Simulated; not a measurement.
# SbSe4In3, Hartree-Fock: a self-consistent calculation at fixed positions

Program: an electronic-structure code (development build), plane waves with its own PAW datasets. The cell is a known structure type with other elements put in, at an estimated volume. It was generated, and needn't be a real material.

## Input

Lengths are in Å, energies in eV and positions fractional. Keys for the starting density, mixing and convergence are left out.

```yaml
crystal:
  lattice:
    - [-3.846544, 3.846544, 3.846544]
    - [3.846544, -3.846544, 3.846544]
    - [3.846544, 3.846544, -3.846544]
  atoms:
    - { symbol: Sb, position: [0.0, 0.0, 0.0] }
    - { symbol: Se, position: [0.3804, 0.3804, 0.3804] }
    - { symbol: Se, position: [0.6196, 0.0, 0.0] }
    - { symbol: Se, position: [0.0, 0.0, 0.6196] }
    - { symbol: Se, position: [0.0, 0.6196, 0.0] }
    - { symbol: In, position: [0.0, 0.5, 0.5] }
    - { symbol: In, position: [0.5, 0.0, 0.5] }
    - { symbol: In, position: [0.5, 0.5, 0.0] }
kpoints:
  mp_grid: { grid: [2, 2, 2], shift: [0, 0, 0] }
magnetization:
  spin_polarized: false
scf:
  occupations: { method: fermi_dirac }
hamiltonian:
  pseudopotentials: { kind: paw }
  xc: hf
basis:
  ecutwfc: 420
```

## Result

The hybrid ran on the mesh above. Its free energy and density were then corrected to a 4×4×4 mesh, by adding the change that a PBE run showed between the two meshes.

- Free energy: -44760.9268 eV per cell, -5595.1158 eV per atom (its zero depends on the PAW datasets)
- Valence electrons: 118
- k-points at the start of the run: 3
- Spin: not polarised

Electrons near each atom are the smooth valence density's integral over a sphere (radii in Å: Sb 1.40, Se 1.40, In 1.40). The spheres may overlap, only waves up to 11 Å⁻¹ are summed, and the values aren't ionic charges.

| Atom | Electrons |
|---|---|
| Sb 1 | 13.05 |
| Se 2 | 15.02 |
| Se 3 | 15.02 |
| Se 4 | 15.02 |
| Se 5 | 15.02 |
| In 6 | 11.27 |
| In 7 | 11.27 |
| In 8 | 11.27 |

Long-wave Fourier components of the smooth valence density, as its integral over the cell times exp(-iG·r), in electrons:

| h k l | d, Å | Re | Im |
|---|---|---|---|
| 0 0 1 | 5.440 | 9.08 | 0.00 |
| 0 1 0 | 5.440 | 9.08 | 0.00 |
| 0 1 -1 | 5.440 | 9.08 | 0.00 |
| 1 0 0 | 5.440 | 9.08 | 0.00 |
| 1 0 -1 | 5.440 | 9.08 | 0.00 |
| 1 -1 0 | 5.440 | 9.08 | 0.00 |
| 1 1 -1 | 3.846 | 0.94 | 0.00 |
| 1 -1 1 | 3.846 | 0.94 | 0.00 |
| 1 -1 -1 | 3.846 | 0.94 | 0.00 |
| 0 1 1 | 3.141 | -3.25 | 26.7 |
| 0 1 -2 | 3.141 | -3.25 | 26.7 |
| 0 2 -1 | 3.141 | -3.25 | -26.7 |
| 1 0 1 | 3.141 | -3.25 | 26.7 |
| 1 0 -2 | 3.141 | -3.25 | 26.7 |

This state isn't known to be the ground state.
